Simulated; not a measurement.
# GaInHf4, a composed functional: a self-consistent calculation at fixed positions

Program: an electronic-structure code (development build), plane waves with its own PAW datasets. The cell is a crystal's, with a point defect. It was generated, and needn't be a real material.

## Input

Lengths are in Å, energies in eV and positions fractional. Keys for the starting density, mixing and convergence are left out.

```yaml
crystal:
  lattice:
    - [0.008152, -0.056733, 5.530084]
    - [3.501967, -3.508229, 2.806039]
    - [3.488716, 3.50313, -2.795738]
  atoms:
    - { symbol: Ga, position: [0.266235, 0.026394, 0.005562] }
    - { symbol: In, position: [0.699395, 0.060403, 0.023315] }
    - { symbol: Hf, position: [0.69029, 0.495551, 0.818592] }
    - { symbol: Hf, position: [0.16508, 0.170504, 0.472757] }
    - { symbol: Hf, position: [0.314703, 0.513118, 0.210399] }
    - { symbol: Hf, position: [0.794206, 0.817205, 0.452325] }
kpoints:
  mp_grid: { grid: [4, 4, 4], shift: [0.0, 0.0, 0.5] }
magnetization:
  spin_polarized: false
scf:
  occupations: { method: fermi_dirac }
  lower_state_search: "off"
hamiltonian:
  pseudopotentials: { kind: paw }
  xc: { exchange: { pbe: 0.85, slater: 0.15 }, correlation: lyp }
basis:
  ecutwfc: 420
```

## Result

- Free energy: -71972.2233 eV per cell, -11995.3705 eV per atom (its zero depends on the PAW datasets)
- Energy extrapolated to zero smearing: -71972.1180 eV per cell
- Valence electrons: 130
- k-points at the start of the run: 32
- Spin: not polarised

Electrons near each atom are the smooth valence density's integral over a sphere (radii in Å: Ga 1.40, In 1.40, Hf 1.40). The spheres may overlap, only waves up to 11 Å⁻¹ are summed, and the values aren't ionic charges.

| Atom | Electrons |
|---|---|
| Ga 1 | 12.43 |
| In 2 | 11.98 |
| Hf 3 | 23.84 |
| Hf 4 | 23.88 |
| Hf 5 | 23.91 |
| Hf 6 | 23.90 |

Long-wave Fourier components of the smooth valence density, as its integral over the cell times exp(-iG·r), in electrons:

| h k l | d, Å | Re | Im |
|---|---|---|---|
| 0 1 0 | 4.934 | -3.67 | -3.79 |
| 0 0 1 | 4.926 | -6.64 | -13.5 |
| 1 1 -1 | 4.372 | -8.00 | -3.88 |
| 1 1 0 | 4.343 | -11.0 | -5.91 |
| 1 0 -1 | 4.330 | 7.21 | 2.44 |
| 1 0 0 | 4.285 | -3.72 | 0.94 |
| 0 1 1 | 3.495 | -7.60 | -9.03 |
| 0 1 -1 | 3.477 | -15.1 | -0.52 |
| 2 1 -1 | 2.765 | 47.1 | 2.96 |
| 1 2 -1 | 2.737 | 52.3 | -1.89 |
| 1 2 0 | 2.734 | -47.0 | -6.95 |
| 1 1 -2 | 2.732 | -49.1 | -0.54 |
| 1 0 -2 | 2.726 | 39.3 | -3.83 |
| 1 1 1 | 2.710 | 51.2 | 3.03 |

This state isn't known to be the ground state.
